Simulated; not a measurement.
# ThAs, r2SCAN: a self-consistent calculation at fixed positions

Program: an electronic-structure code (development build), plane waves with its own PAW datasets. The cell is disordered. It was generated, and needn't be a real material.

## Input

Lengths are in Å, energies in eV and positions fractional. Keys for the starting density, mixing and convergence are left out.

```yaml
crystal:
  lattice:
    - [4.950095, 0.52884, -0.411694]
    - [0.058193, 4.118673, -0.104748]
    - [-0.525403, -0.29375, 3.756423]
  atoms:
    - { symbol: Th, position: [0.706606, 0.159513, 0.438912] }
    - { symbol: As, position: [0.230669, 0.589036, 0.82896] }
kpoints:
  mp_grid: { grid: [4, 5, 5], shift: [0.5, 0.5, 0.0] }
magnetization:
  spin_polarized: false
scf:
  occupations: { method: fermi_dirac }
  lower_state_search: "off"
hamiltonian:
  pseudopotentials: { kind: paw }
  xc: r2scan
basis:
  ecutwfc: 500
```

## Result

- Free energy: -18109.4451 eV per cell, -9054.7225 eV per atom (its zero depends on the PAW datasets)
- Energy extrapolated to zero smearing: -18109.4005 eV per cell
- Valence electrons: 27
- k-points at the start of the run: 50
- Spin: not polarised

Electrons near each atom are the smooth valence density's integral over a sphere (radii in Å: Th 1.40, As 1.40). The spheres may overlap, only waves up to 11 Å⁻¹ are summed, and the values aren't ionic charges.

| Atom | Electrons |
|---|---|
| Th 1 | 8.33 |
| As 2 | 13.83 |

Long-wave Fourier components of the smooth valence density, as its integral over the cell times exp(-iG·r), in electrons:

| h k l | d, Å | Re | Im |
|---|---|---|---|
| 1 0 0 | 4.840 | -0.43 | -5.62 |
| 0 1 0 | 4.077 | -6.89 | 1.19 |
| 0 0 1 | 3.694 | 0.60 | 8.14 |
| 1 0 -1 | 3.301 | -9.20 | -10.6 |
| 1 1 0 | 3.287 | 7.52 | 13.0 |
| 1 -1 0 | 2.973 | -9.82 | 8.81 |
| 0 1 -1 | 2.852 | 0.03 | 12.8 |
| 1 1 -1 | 2.762 | 6.69 | -0.80 |
| 1 0 1 | 2.671 | 10.3 | -5.59 |
| 0 1 1 | 2.635 | -10.1 | -2.89 |
| 2 0 0 | 2.420 | -10.2 | -3.26 |
| 1 -1 -1 | 2.406 | 4.87 | 6.38 |
| 2 0 -1 | 2.261 | -3.58 | 6.11 |
| 1 -1 1 | 2.236 | -6.00 | -1.29 |

This state isn't known to be the ground state.
